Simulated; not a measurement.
# TeF3, PBE: a self-consistent calculation at fixed positions

Program: an electronic-structure code (development build), plane waves with its own PAW datasets. The system is an isolated atom, molecule or cluster in a periodic box.

## Input

Lengths are in Å, energies in eV and positions fractional. Keys for the starting density, mixing and convergence are left out.

```yaml
crystal:
  lattice:
    - [13.32487, 0.0, 0.0]
    - [0.0, 14.12497, 0.0]
    - [0.0, 0.0, 13.135985]
  atoms:
    - { symbol: Te, position: [0.474257719, 0.510787131, 0.448002736] }
    - { symbol: F, position: [0.577050554, 0.601008253, 0.429031132] }
    - { symbol: F, position: [0.422949446, 0.537959852, 0.570968868] }
    - { symbol: F, position: [0.536180665, 0.398991747, 0.433774585] }
kpoints:
  mp_grid: { grid: [1, 1, 1], shift: [0.0, 0.0, 0.0] }
magnetization:
  spin_polarized: true
scf:
  occupations: { method: gaussian, width: 0.0728 }
hamiltonian:
  pseudopotentials: { kind: paw }
  xc: pbe
basis:
  ecutwfc: 420
```

## Result

- Free energy: -9401.3306 eV per cell, -2350.3327 eV per atom (its zero depends on the PAW datasets)
- Energy extrapolated to zero smearing: -9401.3306 eV per cell
- Valence electrons: 37
- k-points at the start of the run: 1
- Spin: collinear
- Total spin moment of the cell: about -1.0 μB

Electrons near each atom are the smooth valence density's integral over a sphere (radii in Å: Te 1.40, F 0.96). The spheres may overlap, only waves up to 11 Å⁻¹ are summed, and the values aren't ionic charges. The spin moments are the program's own, from other spheres that don't overlap.

| Atom | Electrons | Spin moment, μB |
|---|---|---|
| Te 1 | 15.02 | -0.09 |
| F 2 | 6.71 | -0.07 |
| F 3 | 6.78 | -0.10 |
| F 4 | 6.78 | -0.10 |

Long-wave Fourier components of the smooth valence density, as its integral over the cell times exp(-iG·r), in electrons:

| h k l | d, Å | Re | Im |
|---|---|---|---|
| 0 1 0 | 14.125 | -33.3 | 2.71 |
| 1 0 0 | 13.325 | -34.2 | -0.78 |
| 0 0 1 | 13.136 | -33.4 | -7.63 |
| 1 1 0 | 9.693 | 30.7 | -0.47 |
| 1 -1 0 | 9.693 | 30.8 | 3.66 |
| 0 1 1 | 9.619 | 29.7 | 4.02 |
| 0 1 -1 | 9.619 | 30.3 | -8.77 |
| 1 0 1 | 9.355 | 33.5 | 8.02 |
| 1 0 -1 | 9.355 | 28.2 | -6.59 |
| 1 1 1 | 7.799 | -29.6 | -5.08 |
| 1 1 -1 | 7.799 | -25.9 | 5.80 |
| 1 -1 1 | 7.799 | -30.4 | -10.1 |
| 1 -1 -1 | 7.799 | -25.3 | 3.63 |
| 0 2 0 | 7.062 | 23.8 | -5.03 |

This state isn't known to be the ground state.
